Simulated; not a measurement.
# BeO6Ba2Ca, r2SCAN: a self-consistent calculation at fixed positions

Program: an electronic-structure code (development build), plane waves with its own PAW datasets. The cell is a known structure type with other elements put in, at an estimated volume. It was generated, and needn't be a real material.

## Input

Lengths are in Å, energies in eV and positions fractional. Keys for the starting density, mixing and convergence are left out.

```yaml
crystal:
  lattice:
    - [0.0, 4.167268, 4.167268]
    - [4.167268, 0.0, 4.167268]
    - [4.167268, 4.167268, 0.0]
  atoms:
    - { symbol: Be, position: [0.0, 0.0, 0.0] }
    - { symbol: O, position: [0.767, 0.233, 0.233] }
    - { symbol: O, position: [0.233, 0.767, 0.233] }
    - { symbol: O, position: [0.233, 0.767, 0.767] }
    - { symbol: O, position: [0.767, 0.233, 0.767] }
    - { symbol: O, position: [0.233, 0.233, 0.767] }
    - { symbol: O, position: [0.767, 0.767, 0.233] }
    - { symbol: Ba, position: [0.25, 0.25, 0.25] }
    - { symbol: Ba, position: [0.75, 0.75, 0.75] }
    - { symbol: Ca, position: [0.5, 0.5, 0.5] }
kpoints:
  mp_grid: { grid: [4, 4, 4], shift: [0.0, 0.0, 0.0] }
magnetization:
  spin_polarized: false
scf:
  occupations: { method: fermi_dirac }
  lower_state_search: "off"
hamiltonian:
  pseudopotentials: { kind: paw }
  xc: r2scan
basis:
  ecutwfc: 500
```

## Result

- Free energy: -17258.4944 eV per cell, -1725.8494 eV per atom (its zero depends on the PAW datasets)
- Energy extrapolated to zero smearing: -17258.2648 eV per cell
- Valence electrons: 68
- k-points at the start of the run: 8
- Spin: not polarised

Electrons near each atom are the smooth valence density's integral over a sphere (radii in Å: Be 1.31, O 0.95, Ba 1.40, Ca 1.40). The spheres may overlap, only waves up to 11 Å⁻¹ are summed, and the values aren't ionic charges.

| Atom | Electrons |
|---|---|
| Be 1 | 2.27 |
| O 2 | 5.51 |
| O 3 | 5.51 |
| O 4 | 5.51 |
| O 5 | 5.51 |
| O 6 | 5.51 |
| O 7 | 5.51 |
| Ba 8 | 7.34 |
| Ba 9 | 7.34 |
| Ca 10 | 8.96 |

Long-wave Fourier components of the smooth valence density, as its integral over the cell times exp(-iG·r), in electrons:

| h k l | d, Å | Re | Im |
|---|---|---|---|
| 0 0 1 | 4.812 | -3.09 | 0.00 |
| 0 1 0 | 4.812 | -3.09 | 0.00 |
| 1 0 0 | 4.812 | -3.09 | 0.00 |
| 1 1 1 | 4.812 | -3.09 | 0.00 |
| 0 1 1 | 4.167 | 7.86 | 0.00 |
| 1 0 1 | 4.167 | 7.86 | 0.00 |
| 1 1 0 | 4.167 | 7.86 | 0.00 |
| 1 2 1 | 2.947 | 4.18 | 0.00 |
| 2 1 1 | 2.947 | 4.18 | 0.00 |
| 0 1 -1 | 2.947 | 4.18 | 0.00 |
| 1 0 -1 | 2.947 | 4.18 | 0.00 |
| 1 1 2 | 2.947 | 4.18 | 0.00 |
| 1 -1 0 | 2.947 | 4.18 | 0.00 |
| 1 1 -1 | 2.513 | -5.41 | 0.00 |

This state isn't known to be the ground state.
